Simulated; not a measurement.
# O2LiIn, PBEsol: a self-consistent calculation at fixed positions

Program: an electronic-structure code (development build), plane waves with its own PAW datasets. The cell is a known structure type with other elements put in, then strained and with its atoms displaced. It was generated, and needn't be a real material.

## Input

Lengths are in Å, energies in eV and positions fractional. Keys for the starting density, mixing and convergence are left out.

```yaml
crystal:
  lattice:
    - [3.196209, 0.030577, 0.001177]
    - [-1.571623, 2.703258, 0.011592]
    - [-0.015702, -1.789039, 5.319314]
  atoms:
    - { symbol: O, position: [0.247078, 0.493149, 0.701588] }
    - { symbol: O, position: [0.735086, 0.482606, 0.265599] }
    - { symbol: Li, position: [0.017005, 0.030993, 0.004483] }
    - { symbol: In, position: [0.478407, 0.015312, 0.501896] }
kpoints:
  mp_grid: { grid: [7, 7, 4], shift: [0.0, 0.0, 0.5] }
magnetization:
  spin_polarized: false
scf:
  occupations: { method: fermi_dirac, width: 0.0983 }
  lower_state_search: "off"
hamiltonian:
  pseudopotentials: { kind: paw }
  xc: pbesol
basis:
  ecutwfc: 420
```

## Result

- Free energy: -6851.7533 eV per cell, -1712.9383 eV per atom (its zero depends on the PAW datasets)
- Energy extrapolated to zero smearing: -6851.7533 eV per cell
- Valence electrons: 28
- k-points at the start of the run: 98
- Spin: not polarised

Electrons near each atom are the smooth valence density's integral over a sphere (radii in Å: O 0.95, Li 1.40, In 1.40). The spheres may overlap, only waves up to 11 Å⁻¹ are summed, and the values aren't ionic charges.

| Atom | Electrons |
|---|---|
| O 1 | 5.70 |
| O 2 | 5.64 |
| Li 3 | 2.65 |
| In 4 | 11.87 |

Long-wave Fourier components of the smooth valence density, as the integral over the cell of the density times exp(-iG·r), in electrons:

| h k l | d, Å | Re | Im |
|---|---|---|---|
| 0 0 1 | 5.327 | -10.3 | -0.21 |
| 1 0 0 | 2.740 | -5.47 | -1.15 |
| 1 -1 0 | 2.695 | -4.90 | -1.39 |
| 0 1 -1 | 2.676 | -3.13 | 0.24 |
| 0 0 2 | 2.664 | 1.06 | -1.83 |
| 1 0 -1 | 2.620 | 0.36 | 1.22 |
| 1 -1 1 | 2.582 | 0.22 | 0.87 |
| 0 1 0 | 2.580 | 0.16 | -1.58 |
| 1 0 1 | 2.287 | 14.2 | 1.60 |
| 1 -1 -1 | 2.259 | 13.9 | 0.71 |
| 0 1 -2 | 2.238 | 13.4 | -1.44 |
| 1 0 -2 | 2.092 | -0.86 | -1.29 |
| 0 1 1 | 2.080 | -2.54 | 0.38 |
| 1 -1 2 | 2.073 | -1.05 | -0.57 |

This state isn't known to be the ground state.
